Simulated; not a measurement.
# Fe2K2S4, r2SCAN: a self-consistent calculation at fixed positions

Program: an electronic-structure code (development build), plane waves with its own PAW datasets. The cell matches entry 1008340 of the Crystallography Open Database, at 1.019 times its volume per atom.

## Input

Lengths are in Å, energies in eV and positions fractional. Keys for the starting density, mixing and convergence are left out.

```yaml
crystal:
  lattice:
    - [3.53649843, 5.63635728, 0.0]
    - [3.53649843, -5.63635728, 0.0]
    - [2.14484504, 0.0, -4.98027342]
  atoms:
    - { symbol: Fe, position: [0.999, 0.001, 0.75] }
    - { symbol: Fe, position: [0.001, 0.999, 0.25] }
    - { symbol: K, position: [0.35, 0.65, 0.75] }
    - { symbol: K, position: [0.65, 0.35, 0.25] }
    - { symbol: S, position: [0.313, 0.083, 0.878] }
    - { symbol: S, position: [0.917, 0.687, 0.622] }
    - { symbol: S, position: [0.687, 0.917, 0.122] }
    - { symbol: S, position: [0.083, 0.313, 0.378] }
kpoints:
  mp_grid: { grid: [3, 3, 4], shift: [0.5, 0.5, 0.5] }
magnetization:
  spin_polarized: true
scf:
  occupations: { method: fermi_dirac }
hamiltonian:
  pseudopotentials: { kind: paw }
  xc: r2scan
basis:
  ecutwfc: 500
```

## Result

- Free energy: -15688.1123 eV per cell, -1961.0140 eV per atom (its zero depends on the PAW datasets)
- Energy extrapolated to zero smearing: -15688.1118 eV per cell
- Valence electrons: 74
- k-points at the start of the run: 18 (the crystal's symmetry wasn't imposed)
- Spin: collinear
- Total spin moment of the cell: about 0.0 μB

Electrons near each atom are the smooth valence density's integral over a sphere (radii in Å: Fe 1.40, K 1.40, S 1.32). The spheres may overlap, only waves up to 11 Å⁻¹ are summed, and the values aren't ionic charges. The spin moments are the program's own, from other spheres that don't overlap.

| Atom | Electrons | Spin moment, μB |
|---|---|---|
| Fe 1 | 15.70 | 3.31 |
| Fe 2 | 15.70 | -3.31 |
| K 3 | 7.82 | 0.00 |
| K 4 | 7.82 | 0.00 |
| S 5 | 5.38 | 0.03 |
| S 6 | 5.38 | 0.03 |
| S 7 | 5.38 | -0.03 |
| S 8 | 5.38 | -0.03 |

Long-wave Fourier components of the smooth valence density, as its integral over the cell times exp(-iG·r), in electrons:

| h k l | d, Å | Re | Im |
|---|---|---|---|
| 1 -1 0 | 5.636 | 26.4 | 0.00 |
| 0 1 0 | 5.628 | 24.5 | 0.00 |
| 1 0 0 | 5.628 | 24.5 | 0.00 |
| 0 1 1 | 4.592 | -5.37 | 0.00 |
| 1 0 1 | 4.592 | 5.37 | 0.00 |
| 1 -1 1 | 3.732 | -1.68 | 0.00 |
| 1 -1 -1 | 3.732 | 1.68 | 0.00 |
| 1 -2 0 | 3.253 | 31.5 | 0.00 |
| 2 -1 0 | 3.253 | 31.5 | 0.00 |
| 1 1 0 | 3.248 | 24.9 | 0.00 |
| 0 1 -1 | 3.222 | 15.7 | 0.00 |
| 1 0 -1 | 3.222 | -15.7 | 0.00 |
| 1 -2 -1 | 3.010 | 1.29 | 0.00 |
| 2 -1 1 | 3.010 | -1.29 | 0.00 |

This state isn't known to be the ground state.
